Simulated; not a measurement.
# SmSb, PBE0: a self-consistent calculation at fixed positions

Program: an electronic-structure code (development build), plane waves with its own PAW datasets. The cell is a known structure type with other elements put in, at an estimated volume. It was generated, and needn't be a real material.

## Input

Lengths are in Å, energies in eV and positions fractional. Keys for the starting density, mixing and convergence are left out.

```yaml
crystal:
  lattice:
    - [0.0, 3.180959, 3.180959]
    - [3.180959, 0.0, 3.180959]
    - [3.180959, 3.180959, 0.0]
  atoms:
    - { symbol: Sm, position: [0.0, 0.0, 0.0] }
    - { symbol: Sb, position: [0.5, 0.5, 0.5] }
kpoints:
  mp_grid: { grid: [3, 3, 3], shift: [0, 0, 0] }
magnetization:
  spin_polarized: false
scf:
  occupations: { method: fermi_dirac }
hamiltonian:
  pseudopotentials: { kind: paw }
  xc: pbe0
basis:
  ecutwfc: 420
```

## Result

The hybrid ran on the mesh above. Its free energy and density were then corrected to a 5×5×5 mesh, by adding the change that a PBE run showed between the two meshes.

- Free energy: -14729.4048 eV per cell, -7364.7024 eV per atom (its zero depends on the PAW datasets)
- Valence electrons: 31
- Spin: not polarised

Electrons near each atom are the smooth valence density's integral over a sphere (radii in Å: Sm 1.40, Sb 1.40). The spheres may overlap, only waves up to 11 Å⁻¹ are summed, and the values aren't ionic charges.

| Atom | Electrons |
|---|---|
| Sm 1 | 13.69 |
| Sb 2 | 13.24 |

Long-wave Fourier components of the smooth valence density, as its integral over the cell times exp(-iG·r), in electrons:

| h k l | d, Å | Re | Im |
|---|---|---|---|
| 0 0 1 | 3.673 | -0.10 | 0.00 |
| 0 1 0 | 3.673 | -0.09 | 0.00 |
| 1 0 0 | 3.673 | -0.09 | 0.00 |
| 1 1 1 | 3.673 | -0.10 | 0.00 |
| 0 1 1 | 3.181 | 18.5 | 0.00 |
| 1 0 1 | 3.181 | 18.5 | 0.00 |
| 1 1 0 | 3.181 | 18.5 | 0.00 |
| 0 1 -1 | 2.249 | 12.9 | 0.00 |
| 1 0 -1 | 2.249 | 12.9 | 0.00 |
| 1 1 2 | 2.249 | 12.9 | 0.00 |
| 1 2 1 | 2.249 | 12.9 | 0.00 |
| 1 -1 0 | 2.249 | 12.9 | 0.00 |
| 2 1 1 | 2.249 | 12.9 | 0.00 |
| 0 1 2 | 1.918 | -0.67 | 0.00 |

A later search on this cell and these settings reached a lower state, so the state above isn't the ground state.
